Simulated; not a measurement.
# MnInNi2, PBEsol: a self-consistent calculation at fixed positions

Program: an electronic-structure code (development build), plane waves with its own PAW datasets. The cell is strained, with displaced atoms. It was generated, and needn't be a real material.

## Input

Lengths are in Å, energies in eV and positions fractional. Keys for the starting density, mixing and convergence are left out.

```yaml
crystal:
  lattice:
    - [-0.088953, 3.066083, 3.000165]
    - [2.972297, -0.009396, 2.920608]
    - [3.013031, 3.027259, -0.05013]
  atoms:
    - { symbol: Mn, position: [0.490764, 0.512227, 0.49438] }
    - { symbol: In, position: [0.005805, 0.00953, 0.991021] }
    - { symbol: Ni, position: [0.260327, 0.261735, 0.228122] }
    - { symbol: Ni, position: [0.765925, 0.751142, 0.740232] }
kpoints:
  mp_grid: { grid: [5, 5, 5], shift: [0.0, 0.5, 0.5] }
magnetization:
  spin_polarized: false
scf:
  occupations: { method: fermi_dirac }
  lower_state_search: "off"
hamiltonian:
  pseudopotentials: { kind: paw }
  xc: pbesol
basis:
  ecutwfc: 420
```

## Result

- Free energy: -21003.0072 eV per cell, -5250.7518 eV per atom (its zero depends on the PAW datasets)
- Energy extrapolated to zero smearing: -21002.8441 eV per cell
- Valence electrons: 64
- k-points at the start of the run: 63
- Spin: not polarised

Electrons near each atom are the smooth valence density's integral over a sphere (radii in Å: Mn 1.40, In 1.40, Ni 1.38). The spheres may overlap, only waves up to 11 Å⁻¹ are summed, and the values aren't ionic charges.

| Atom | Electrons |
|---|---|
| Mn 1 | 14.47 |
| In 2 | 11.83 |
| Ni 3 | 17.72 |
| Ni 4 | 17.72 |

Long-wave Fourier components of the smooth valence density, as its integral over the cell times exp(-iG·r), in electrons:

| h k l | d, Å | Re | Im |
|---|---|---|---|
| 1 0 0 | 3.572 | -2.23 | -1.03 |
| 0 0 1 | 3.512 | -1.67 | 0.20 |
| 0 1 0 | 3.448 | -3.73 | 0.40 |
| 1 1 1 | 3.434 | -3.44 | -0.51 |
| 1 0 1 | 3.051 | -9.30 | 0.68 |
| 0 1 1 | 3.035 | -9.26 | -2.09 |
| 1 1 0 | 2.983 | -9.13 | 2.43 |
| 1 0 -1 | 2.175 | 35.3 | -4.35 |
| 1 -1 0 | 2.168 | 35.5 | 0.27 |
| 2 1 1 | 2.143 | 35.1 | -2.14 |
| 1 1 2 | 2.135 | 35.0 | 2.16 |
| 0 1 -1 | 2.123 | 34.6 | -4.53 |
| 1 2 1 | 2.083 | 34.2 | -2.34 |
| 1 -1 -1 | 1.860 | -2.88 | -0.80 |

This state isn't known to be the ground state.
